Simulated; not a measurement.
# Cl2B2Na2, a composed functional: a self-consistent calculation at fixed positions

Program: an electronic-structure code (development build), plane waves with its own PAW datasets. The cell is a known structure type with other elements put in, at an estimated volume. It was generated, and needn't be a real material.

## Input

Lengths are in Å, energies in eV and positions fractional. Keys for the starting density, mixing and convergence are left out.

```yaml
crystal:
  lattice:
    - [3.884632, 0.0, 0.0]
    - [0.0, 3.884632, 0.0]
    - [0.0, 0.0, 6.584451]
  atoms:
    - { symbol: Cl, position: [0.0, 0.5, 0.635] }
    - { symbol: Cl, position: [0.5, 0.0, 0.365] }
    - { symbol: B, position: [0.0, 0.0, 0.0] }
    - { symbol: B, position: [0.5, 0.5, 0.0] }
    - { symbol: Na, position: [0.0, 0.5, 0.18] }
    - { symbol: Na, position: [0.5, 0.0, 0.82] }
kpoints:
  mp_grid: { grid: [5, 5, 3], shift: [0.0, 0.0, 0.5] }
magnetization:
  spin_polarized: false
scf:
  occupations: { method: fermi_dirac, width: 0.1349 }
  lower_state_search: "off"
hamiltonian:
  pseudopotentials: { kind: paw }
  xc: { exchange: slater, correlation: pbe }
basis:
  ecutwfc: 420
```

## Result

- Free energy: -5247.8653 eV per cell, -874.6442 eV per atom (its zero depends on the PAW datasets)
- Energy extrapolated to zero smearing: -5247.8214 eV per cell
- Valence electrons: 38
- k-points at the start of the run: 12
- Spin: not polarised

Electrons near each atom are the smooth valence density's integral over a sphere (radii in Å: Cl 1.28, B 1.15, Na 1.40). The spheres may overlap, only waves up to 11 Å⁻¹ are summed, and the values aren't ionic charges.

| Atom | Electrons |
|---|---|
| Cl 1 | 6.02 |
| Cl 2 | 6.02 |
| B 3 | 2.09 |
| B 4 | 2.09 |
| Na 5 | 8.72 |
| Na 6 | 8.72 |

Long-wave Fourier components of the smooth valence density, as its integral over the cell times exp(-iG·r), in electrons:

| h k l | d, Å | Re | Im |
|---|---|---|---|
| 0 0 1 | 6.585 | 3.88 | 0.00 |
| 0 1 1 | 3.346 | 0.00 | 6.50 |
| 0 1 -1 | 3.346 | 0.00 | -6.50 |
| 1 0 1 | 3.346 | 0.00 | -6.50 |
| 1 0 -1 | 3.346 | 0.00 | 6.50 |
| 0 0 2 | 3.292 | -6.84 | 0.00 |
| 1 1 0 | 2.747 | -16.9 | 0.00 |
| 1 -1 0 | 2.747 | -16.9 | 0.00 |
| 1 1 1 | 2.535 | -0.35 | 0.00 |
| 1 1 -1 | 2.535 | -0.35 | 0.00 |
| 1 -1 1 | 2.535 | -0.35 | 0.00 |
| 1 -1 -1 | 2.535 | -0.35 | 0.00 |
| 0 1 2 | 2.512 | 0.00 | 14.4 |
| 0 1 -2 | 2.512 | 0.00 | -14.4 |

This state isn't known to be the ground state.
